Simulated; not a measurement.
# Se4Au2Ni2, PBEsol: a self-consistent calculation at fixed positions

Program: an electronic-structure code (development build), plane waves with its own PAW datasets. The cell is a known structure type with other elements put in, at an estimated volume. It was generated, and needn't be a real material.

## Input

Lengths are in Å, energies in eV and positions fractional. Keys for the starting density, mixing and convergence are left out.

```yaml
crystal:
  lattice:
    - [4.304281, 0.0, 0.0]
    - [0.0, 4.304281, 0.0]
    - [0.0, 0.0, 8.640625]
  atoms:
    - { symbol: Se, position: [0.75, 0.25, 0.5] }
    - { symbol: Se, position: [0.25, 0.75, 0.5] }
    - { symbol: Se, position: [0.25, 0.25, 0.1528] }
    - { symbol: Se, position: [0.75, 0.75, 0.8472] }
    - { symbol: Au, position: [0.25, 0.25, 0.8048] }
    - { symbol: Au, position: [0.75, 0.75, 0.1952] }
    - { symbol: Ni, position: [0.25, 0.25, 0.4135] }
    - { symbol: Ni, position: [0.75, 0.75, 0.5865] }
kpoints:
  mp_grid: { grid: [4, 4, 2], shift: [0.0, 0.0, 0.5] }
magnetization:
  spin_polarized: false
scf:
  occupations: { method: fermi_dirac }
  lower_state_search: "off"
hamiltonian:
  pseudopotentials: { kind: paw }
  xc: pbesol
basis:
  ecutwfc: 420
```

## Result

- Free energy: -59318.7405 eV per cell, -7414.8426 eV per atom (its zero depends on the PAW datasets)
- Energy extrapolated to zero smearing: -59318.6750 eV per cell
- Valence electrons: 138
- k-points at the start of the run: 6
- Spin: not polarised

Electrons near each atom are the smooth valence density's integral over a sphere (radii in Å: Se 1.40, Au 1.40, Ni 1.38). The spheres may overlap, only waves up to 11 Å⁻¹ are summed, and the values aren't ionic charges.

| Atom | Electrons |
|---|---|
| Se 1 | 15.37 |
| Se 2 | 15.37 |
| Se 3 | 14.81 |
| Se 4 | 14.81 |
| Au 5 | 17.56 |
| Au 6 | 17.56 |
| Ni 7 | 18.25 |
| Ni 8 | 18.25 |

Long-wave Fourier components of the smooth valence density, as its integral over the cell times exp(-iG·r), in electrons:

| h k l | d, Å | Re | Im |
|---|---|---|---|
| 0 0 1 | 8.641 | -30.4 | 0.00 |
| 0 0 2 | 4.320 | 8.52 | 0.00 |
| 0 1 1 | 3.853 | -9.45 | 0.00 |
| 0 1 -1 | 3.853 | 9.45 | 0.00 |
| 1 0 1 | 3.853 | -9.45 | 0.00 |
| 1 0 -1 | 3.853 | 9.45 | 0.00 |
| 0 1 2 | 3.049 | 18.9 | 0.00 |
| 0 1 -2 | 3.049 | -18.9 | 0.00 |
| 1 0 2 | 3.049 | 18.9 | 0.00 |
| 1 0 -2 | 3.049 | -18.9 | 0.00 |
| 1 1 0 | 3.044 | -50.9 | 0.00 |
| 1 -1 0 | 3.044 | 50.9 | 0.00 |
| 0 0 3 | 2.880 | -59.1 | 0.00 |
| 1 1 1 | 2.871 | -17.9 | 0.00 |

This state isn't known to be the ground state.
